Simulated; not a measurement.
# C2Cl6F6Si2, LDA: a self-consistent calculation at fixed positions

Program: an electronic-structure code (development build), plane waves with its own PAW datasets. The cell matches entry 7221523 of the Crystallography Open Database, at 1.011 times its volume per atom.

## Input

Lengths are in Å, energies in eV and positions fractional. Keys for the starting density, mixing and convergence are left out.

```yaml
crystal:
  lattice:
    - [5.843175, 4.708564, 0.0]
    - [5.843175, -4.708564, 0.0]
    - [0.296575, 0.0, -6.242603]
  atoms:
    - { symbol: C, position: [0.3542, 0.3542, 0.2408] }
    - { symbol: C, position: [0.6458, 0.6458, 0.7592] }
    - { symbol: Cl, position: [0.3005, 0.9488, 0.19383] }
    - { symbol: Cl, position: [0.0512, 0.6995, 0.80617] }
    - { symbol: Cl, position: [0.6995, 0.0512, 0.80617] }
    - { symbol: Cl, position: [0.9488, 0.3005, 0.19383] }
    - { symbol: F, position: [0.37036, 0.37036, 0.0265] }
    - { symbol: F, position: [0.62964, 0.62964, 0.9735] }
    - { symbol: Cl, position: [0.17275, 0.17275, 0.6389] }
    - { symbol: Cl, position: [0.82725, 0.82725, 0.3611] }
    - { symbol: Si, position: [0.19175, 0.19175, 0.31805] }
    - { symbol: Si, position: [0.80825, 0.80825, 0.68195] }
    - { symbol: F, position: [0.52016, 0.29056, 0.3157] }
    - { symbol: F, position: [0.70944, 0.47984, 0.6843] }
    - { symbol: F, position: [0.47984, 0.70944, 0.6843] }
    - { symbol: F, position: [0.29056, 0.52016, 0.3157] }
kpoints:
  mp_grid: { grid: [3, 3, 3], shift: [0.5, 0.5, 0.0] }
magnetization:
  spin_polarized: false
scf:
  occupations: { method: fermi_dirac }
  lower_state_search: "off"
hamiltonian:
  pseudopotentials: { kind: paw }
  xc: lda
basis:
  ecutwfc: 420
```

## Result

- Free energy: -12735.2182 eV per cell, -795.9511 eV per atom (its zero depends on the PAW datasets)
- Energy extrapolated to zero smearing: -12735.2182 eV per cell
- Valence electrons: 100
- k-points at the start of the run: 10
- Spin: not polarised

Electrons near each atom are the smooth valence density's integral over a sphere (radii in Å: C 1.06, Cl 1.28, F 0.96, Si 1.40). The spheres may overlap, only waves up to 11 Å⁻¹ are summed, and the values aren't ionic charges.

| Atom | Electrons |
|---|---|
| C 1 | 5.69 |
| C 2 | 5.69 |
| Cl 3 | 6.28 |
| Cl 4 | 6.28 |
| Cl 5 | 6.28 |
| Cl 6 | 6.28 |
| F 7 | 6.84 |
| F 8 | 6.84 |
| Cl 9 | 6.28 |
| Cl 10 | 6.28 |
| Si 11 | 4.59 |
| Si 12 | 4.59 |
| F 13 | 6.85 |
| F 14 | 6.85 |
| F 15 | 6.85 |
| F 16 | 6.85 |

Long-wave Fourier components of the smooth valence density, as the integral over the cell of the density times exp(-iG·r), in electrons:

| h k l | d, Å | Re | Im |
|---|---|---|---|
| 0 1 0 | 7.329 | -14.2 | 0.00 |
| 1 0 0 | 7.329 | -14.2 | 0.00 |
| 0 0 1 | 6.243 | 0.95 | 0.00 |
| 1 1 0 | 5.837 | -3.21 | 0.00 |
| 0 1 1 | 4.824 | -22.9 | 0.00 |
| 1 0 1 | 4.824 | -22.9 | 0.00 |
| 1 -1 0 | 4.709 | 24.0 | 0.00 |
| 0 1 -1 | 4.684 | 14.8 | 0.00 |
| 1 0 -1 | 4.684 | 14.8 | 0.00 |
| 1 1 1 | 4.368 | 13.9 | 0.00 |
| 1 1 -1 | 4.166 | -13.3 | 0.00 |
| 1 -1 1 | 3.759 | 0.05 | 0.00 |
| 1 -1 -1 | 3.759 | 0.05 | 0.00 |
| 0 2 0 | 3.665 | -8.14 | 0.00 |

This state isn't known to be the ground state.
